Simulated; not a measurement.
# GdS2Na, r2SCAN: a self-consistent calculation at fixed positions

Program: an electronic-structure code (development build), plane waves with its own PAW datasets. The cell matches entry 1534534 of the Crystallography Open Database, at 0.971 times its volume per atom.

## Input

Lengths are in Å, energies in eV and positions fractional. Keys for the starting density, mixing and convergence are left out.

```yaml
crystal:
  lattice:
    - [3.980095, 0.0, 0.0]
    - [-1.990048, 3.446868, 0.0]
    - [0.0, -2.297908, 6.588271]
  atoms:
    - { symbol: Gd, position: [0.0, 0.0, 0.0] }
    - { symbol: S, position: [0.259, 0.518, 0.777] }
    - { symbol: S, position: [0.741, 0.482, 0.223] }
    - { symbol: Na, position: [0.5, 0.0, 0.5] }
kpoints:
  mp_grid: { grid: [5, 6, 3], shift: [0.0, 0.0, 0.0] }
magnetization:
  spin_polarized: false
scf:
  occupations: { method: fermi_dirac }
  lower_state_search: standard
hamiltonian:
  pseudopotentials: { kind: paw }
  xc: r2scan
basis:
  ecutwfc: 500
```

## Result

- Free energy: -12646.3058 eV per cell, -3161.5765 eV per atom (its zero depends on the PAW datasets)
- Energy extrapolated to zero smearing: -12646.2245 eV per cell
- Valence electrons: 39
- k-points at the start of the run: 46
- Spin: not polarised

Electrons near each atom are the smooth valence density's integral over a sphere (radii in Å: Gd 1.40, S 1.32, Na 1.40). The spheres may overlap, only waves up to 11 Å⁻¹ are summed, and the values aren't ionic charges.

| Atom | Electrons |
|---|---|
| Gd 1 | 15.83 |
| S 2 | 5.42 |
| S 3 | 5.42 |
| Na 4 | 8.24 |

Long-wave Fourier components of the smooth valence density, as its integral over the cell times exp(-iG·r), in electrons:

| h k l | d, Å | Re | Im |
|---|---|---|---|
| 0 0 1 | 6.588 | 9.15 | 0.00 |
| 0 1 -1 | 3.396 | 4.16 | 0.00 |
| 1 0 0 | 3.396 | 4.16 | 0.00 |
| 1 -1 0 | 3.396 | 4.16 | 0.00 |
| 0 0 2 | 3.294 | 12.4 | 0.00 |
| 1 0 -1 | 3.255 | 11.9 | 0.00 |
| 1 -1 1 | 3.255 | 11.9 | 0.00 |
| 0 1 0 | 3.255 | 11.9 | 0.00 |
| 0 1 -2 | 2.827 | 21.1 | 0.00 |
| 1 0 1 | 2.827 | 21.1 | 0.00 |
| 1 -1 -1 | 2.827 | 21.1 | 0.00 |
| 1 0 -2 | 2.598 | 1.76 | 0.00 |
| 0 1 1 | 2.598 | 1.76 | 0.00 |
| 1 -1 2 | 2.598 | 1.76 | 0.00 |

This state isn't known to be the ground state.
